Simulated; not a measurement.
# Cd4As6Br2, r2SCAN: a self-consistent calculation at fixed positions

Program: an electronic-structure code (development build), plane waves with its own PAW datasets. The cell is a slab in vacuum. It was generated, and needn't be a real material.

## Input

Lengths are in Å, energies in eV and positions fractional. Keys for the starting density, mixing and convergence are left out.

```yaml
crystal:
  lattice:
    - [6.362775, 0.0, 0.0]
    - [-0.688963, 6.419458, 0.0]
    - [0.0, 0.0, 23.57603278]
  atoms:
    - { symbol: Cd, position: [0.225881, 0.868469, 0.46177132] }
    - { symbol: Cd, position: [0.035332, 0.320437, 0.63946436] }
    - { symbol: Cd, position: [0.666408, 0.39493, 0.44193664] }
    - { symbol: Cd, position: [0.497846, 0.792755, 0.60739249] }
    - { symbol: As, position: [0.145146, 0.083847, 0.36053564] }
    - { symbol: As, position: [0.208176, 0.300685, 0.5216351] }
    - { symbol: As, position: [0.110062, 0.501914, 0.46277327] }
    - { symbol: As, position: [0.594496, 0.180159, 0.62757403] }
    - { symbol: As, position: [0.495326, 0.392467, 0.56035059] }
    - { symbol: As, position: [0.364244, 0.420078, 0.38862375] }
    - { symbol: Br, position: [0.645335, 0.97134, 0.44938731] }
    - { symbol: Br, position: [0.038438, 0.765784, 0.63348357] }
kpoints:
  mp_grid: { grid: [3, 3, 1], shift: [0.0, 0.5, 0.0] }
magnetization:
  spin_polarized: false
scf:
  occupations: { method: fermi_dirac }
  lower_state_search: "off"
hamiltonian:
  pseudopotentials: { kind: paw }
  xc: r2scan
efield:
  axis: 3
  dipole_correction: true
  amplitude: -0.25
basis:
  ecutwfc: 500
```

## Result

- Free energy: -67842.4530 eV per cell, -5653.5378 eV per atom (its zero depends on the PAW datasets)
- Energy extrapolated to zero smearing: -67842.3238 eV per cell
- Valence electrons: 184
- k-points at the start of the run: 5
- Spin: not polarised

Electrons near each atom are the smooth valence density's integral over a sphere (radii in Å: Cd 1.40, As 1.40, Br 1.40). The spheres may overlap, only waves up to 11 Å⁻¹ are summed, and the values aren't ionic charges.

| Atom | Electrons |
|---|---|
| Cd 1 | 18.74 |
| Cd 2 | 18.51 |
| Cd 3 | 18.78 |
| Cd 4 | 18.61 |
| As 5 | 13.69 |
| As 6 | 14.79 |
| As 7 | 14.58 |
| As 8 | 14.12 |
| As 9 | 14.54 |
| As 10 | 14.12 |
| Br 11 | 6.10 |
| Br 12 | 6.03 |

Long-wave Fourier components of the smooth valence density, as the integral over the cell of the density times exp(-iG·r), in electrons:

| h k l | d, Å | Re | Im |
|---|---|---|---|
| 0 0 1 | 23.576 | -151 | 12.6 |
| 0 0 2 | 11.788 | 73.8 | -12.1 |
| 0 0 3 | 7.859 | 3.51 | -4.62 |
| 0 1 0 | 6.420 | -21.2 | -36.6 |
| 1 0 0 | 6.326 | -16.0 | -38.5 |
| 0 1 1 | 6.194 | 22.6 | 26.9 |
| 0 1 -1 | 6.194 | 20.1 | 28.2 |
| 1 0 1 | 6.110 | 3.01 | 27.3 |
| 1 0 -1 | 6.110 | 29.5 | 38.2 |
| 0 0 4 | 5.894 | -42.5 | 28.5 |
| 0 1 2 | 5.638 | -21.8 | -8.94 |
| 0 1 -2 | 5.638 | -19.1 | -5.43 |
| 1 0 2 | 5.574 | 3.39 | -8.51 |
| 1 0 -2 | 5.574 | -31.6 | -30.9 |

This state isn't known to be the ground state.
